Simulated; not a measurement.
# S5Cd2Mg2, BLYP: a self-consistent calculation at fixed positions

Program: an electronic-structure code (development build), plane waves with its own PAW datasets. The cell is a known structure type with other elements put in, at an estimated volume. It was generated, and needn't be a real material.

## Input

Lengths are in Å, energies in eV and positions fractional. Keys for the starting density, mixing and convergence are left out.

```yaml
crystal:
  lattice:
    - [3.820873, 0.0, 0.0]
    - [-1.910436, 3.308975, 0.0]
    - [-1.910436, 1.102992, 15.306645]
  atoms:
    - { symbol: S, position: [0.607, 0.393, 0.821] }
    - { symbol: S, position: [0.469, 0.531, 0.407] }
    - { symbol: S, position: [0.744, 0.256, 0.232] }
    - { symbol: S, position: [0.005, 0.995, 0.015] }
    - { symbol: S, position: [0.868, 0.132, 0.604] }
    - { symbol: Cd, position: [0.106, 0.894, 0.318] }
    - { symbol: Cd, position: [0.921, 0.079, 0.763] }
    - { symbol: Mg, position: [0.691, 0.309, 0.073] }
    - { symbol: Mg, position: [0.521, 0.479, 0.563] }
kpoints:
  mp_grid: { grid: [5, 5, 2], shift: [0.0, 0.0, 0.0] }
magnetization:
  spin_polarized: false
scf:
  occupations: { method: fermi_dirac }
  lower_state_search: "off"
hamiltonian:
  pseudopotentials: { kind: paw }
  xc: blyp
basis:
  ecutwfc: 420
```

## Result

- Free energy: -24932.2504 eV per cell, -2770.2500 eV per atom (its zero depends on the PAW datasets)
- Energy extrapolated to zero smearing: -24932.1415 eV per cell
- Valence electrons: 90
- k-points at the start of the run: 18
- Spin: not polarised

Electrons near each atom are the smooth valence density's integral over a sphere (radii in Å: S 1.32, Cd 1.40, Mg 1.40). The spheres may overlap, only waves up to 11 Å⁻¹ are summed, and the values aren't ionic charges.

| Atom | Electrons |
|---|---|
| S 1 | 5.41 |
| S 2 | 5.33 |
| S 3 | 5.33 |
| S 4 | 5.35 |
| S 5 | 5.61 |
| Cd 6 | 18.84 |
| Cd 7 | 19.06 |
| Mg 8 | 9.25 |
| Mg 9 | 9.47 |

Long-wave Fourier components of the smooth valence density, as its integral over the cell times exp(-iG·r), in electrons:

| h k l | d, Å | Re | Im |
|---|---|---|---|
| 0 0 1 | 15.307 | -7.26 | 0.39 |
| 0 0 2 | 7.653 | -18.1 | 4.85 |
| 0 0 3 | 5.102 | 11.7 | -10.4 |
| 0 0 4 | 3.827 | 10.6 | -38.1 |
| 0 1 0 | 3.300 | 13.4 | -12.5 |
| 1 0 0 | 3.300 | 13.4 | 12.5 |
| 1 -1 -1 | 3.300 | 13.4 | -12.5 |
| 0 1 1 | 3.275 | 16.1 | -7.91 |
| 1 -1 0 | 3.275 | 16.1 | -7.91 |
| 1 0 -1 | 3.275 | 16.1 | 7.91 |
| 0 1 -1 | 3.179 | -8.72 | -10.2 |
| 1 0 1 | 3.179 | -8.72 | 10.2 |
| 1 -1 -2 | 3.179 | -8.72 | -10.2 |
| 0 1 2 | 3.113 | -35.2 | 10.3 |

This state isn't known to be the ground state.
